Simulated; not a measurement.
# Os2B4, a composed functional: a self-consistent calculation at fixed positions

Program: an electronic-structure code (development build), plane waves with its own PAW datasets. The cell is strained, with displaced atoms. It was generated, and needn't be a real material.

## Input

Lengths are in Å, energies in eV and positions fractional. Keys for the starting density, mixing and convergence are left out.

```yaml
crystal:
  lattice:
    - [4.556951, 0.134504, 0.058351]
    - [0.082471, 2.793892, -0.05608]
    - [0.050777, -0.07959, 4.039413]
  atoms:
    - { symbol: Os, position: [0.976322, 0.03446, 0.121575] }
    - { symbol: Os, position: [0.527495, 0.522939, 0.921284] }
    - { symbol: B, position: [0.796631, 0.048134, 0.672205] }
    - { symbol: B, position: [0.214927, 0.992724, 0.618091] }
    - { symbol: B, position: [0.294054, 0.507365, 0.377849] }
    - { symbol: B, position: [0.675005, 0.49843, 0.371133] }
kpoints:
  mp_grid: { grid: [4, 6, 5], shift: [0.5, 0.0, 0.5] }
magnetization:
  spin_polarized: false
scf:
  occupations: { method: fermi_dirac, width: 0.1083 }
  lower_state_search: "off"
hamiltonian:
  pseudopotentials: { kind: paw }
  xc: { exchange: rpbe, correlation: vwn5 }
basis:
  ecutwfc: 420
```

## Result

- Free energy: -23614.8831 eV per cell, -3935.8139 eV per atom (its zero depends on the PAW datasets)
- Energy extrapolated to zero smearing: -23614.8516 eV per cell
- Valence electrons: 44
- k-points at the start of the run: 60
- Spin: not polarised

Electrons near each atom are the smooth valence density's integral over a sphere (radii in Å: Os 1.40, B 1.15). The spheres may overlap, only waves up to 11 Å⁻¹ are summed, and the values aren't ionic charges.

| Atom | Electrons |
|---|---|
| Os 1 | 15.65 |
| Os 2 | 15.81 |
| B 3 | 3.67 |
| B 4 | 3.41 |
| B 5 | 3.67 |
| B 6 | 3.74 |

Long-wave Fourier components of the smooth valence density, as the integral over the cell of the density times exp(-iG·r), in electrons:

| h k l | d, Å | Re | Im |
|---|---|---|---|
| 1 0 0 | 4.550 | -0.42 | 3.76 |
| 0 0 1 | 4.036 | 13.3 | -2.25 |
| 1 0 1 | 3.061 | -1.25 | -6.29 |
| 1 0 -1 | 2.979 | -0.97 | 12.0 |
| 0 1 0 | 2.788 | -0.24 | -0.90 |
| 1 1 0 | 2.443 | 15.6 | -2.76 |
| 0 1 -1 | 2.339 | 0.33 | 4.83 |
| 1 -1 0 | 2.317 | 13.4 | 2.26 |
| 2 0 0 | 2.275 | 9.45 | -0.43 |
| 0 1 1 | 2.252 | -2.00 | -4.95 |
| 1 1 -1 | 2.110 | 7.58 | -0.38 |
| 1 1 1 | 2.071 | 8.30 | -2.86 |
| 1 -1 1 | 2.052 | 9.34 | 0.16 |
| 0 0 2 | 2.018 | 2.65 | -0.64 |

This state isn't known to be the ground state.
